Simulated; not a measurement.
# Ca2Tl2I2, r2SCAN: a self-consistent calculation at fixed positions

Program: an electronic-structure code (development build), plane waves with its own PAW datasets. The cell is a known structure type with other elements put in, at an estimated volume. It was generated, and needn't be a real material.

## Input

Lengths are in Å, energies in eV and positions fractional. Keys for the starting density, mixing and convergence are left out.

```yaml
crystal:
  lattice:
    - [4.464761, 0.0, 0.0]
    - [0.0, 4.464761, 0.0]
    - [0.0, 0.0, 9.805804]
  atoms:
    - { symbol: Ca, position: [0.0, 0.5, 0.16] }
    - { symbol: Ca, position: [0.5, 0.0, 0.84] }
    - { symbol: Tl, position: [0.0, 0.0, 0.0] }
    - { symbol: Tl, position: [0.5, 0.5, 0.0] }
    - { symbol: I, position: [0.0, 0.5, 0.675] }
    - { symbol: I, position: [0.5, 0.0, 0.325] }
kpoints:
  mp_grid: { grid: [4, 4, 2], shift: [0.0, 0.0, 0.0] }
magnetization:
  spin_polarized: false
scf:
  occupations: { method: fermi_dirac }
  lower_state_search: "off"
hamiltonian:
  pseudopotentials: { kind: paw }
  xc: r2scan
basis:
  ecutwfc: 500
```

## Result

- Free energy: -41617.5768 eV per cell, -6936.2628 eV per atom (its zero depends on the PAW datasets)
- Energy extrapolated to zero smearing: -41617.5084 eV per cell
- Valence electrons: 80
- k-points at the start of the run: 12
- Spin: not polarised

Electrons near each atom are the smooth valence density's integral over a sphere (radii in Å: Ca 1.40, Tl 1.40, I 1.40). The spheres may overlap, only waves up to 11 Å⁻¹ are summed, and the values aren't ionic charges.

| Atom | Electrons |
|---|---|
| Ca 1 | 8.68 |
| Ca 2 | 8.68 |
| Tl 3 | 11.63 |
| Tl 4 | 11.63 |
| I 5 | 15.08 |
| I 6 | 15.08 |

Long-wave Fourier components of the smooth valence density, as its integral over the cell times exp(-iG·r), in electrons:

| h k l | d, Å | Re | Im |
|---|---|---|---|
| 0 0 1 | 9.806 | 19.6 | 0.00 |
| 0 0 2 | 4.903 | -2.24 | 0.00 |
| 0 1 1 | 4.063 | 0.00 | -10.9 |
| 0 1 -1 | 4.063 | 0.00 | 10.9 |
| 1 0 1 | 4.063 | 0.00 | 10.9 |
| 1 0 -1 | 4.063 | 0.00 | -10.9 |
| 0 1 2 | 3.301 | 0.00 | 28.7 |
| 0 1 -2 | 3.301 | 0.00 | -28.7 |
| 1 0 2 | 3.301 | 0.00 | -28.7 |
| 1 0 -2 | 3.301 | 0.00 | 28.7 |
| 0 0 3 | 3.269 | 24.7 | 0.00 |
| 1 1 0 | 3.157 | -18.2 | 0.00 |
| 1 -1 0 | 3.157 | -18.2 | 0.00 |
| 1 1 1 | 3.005 | 16.8 | 0.00 |

This state isn't known to be the ground state.
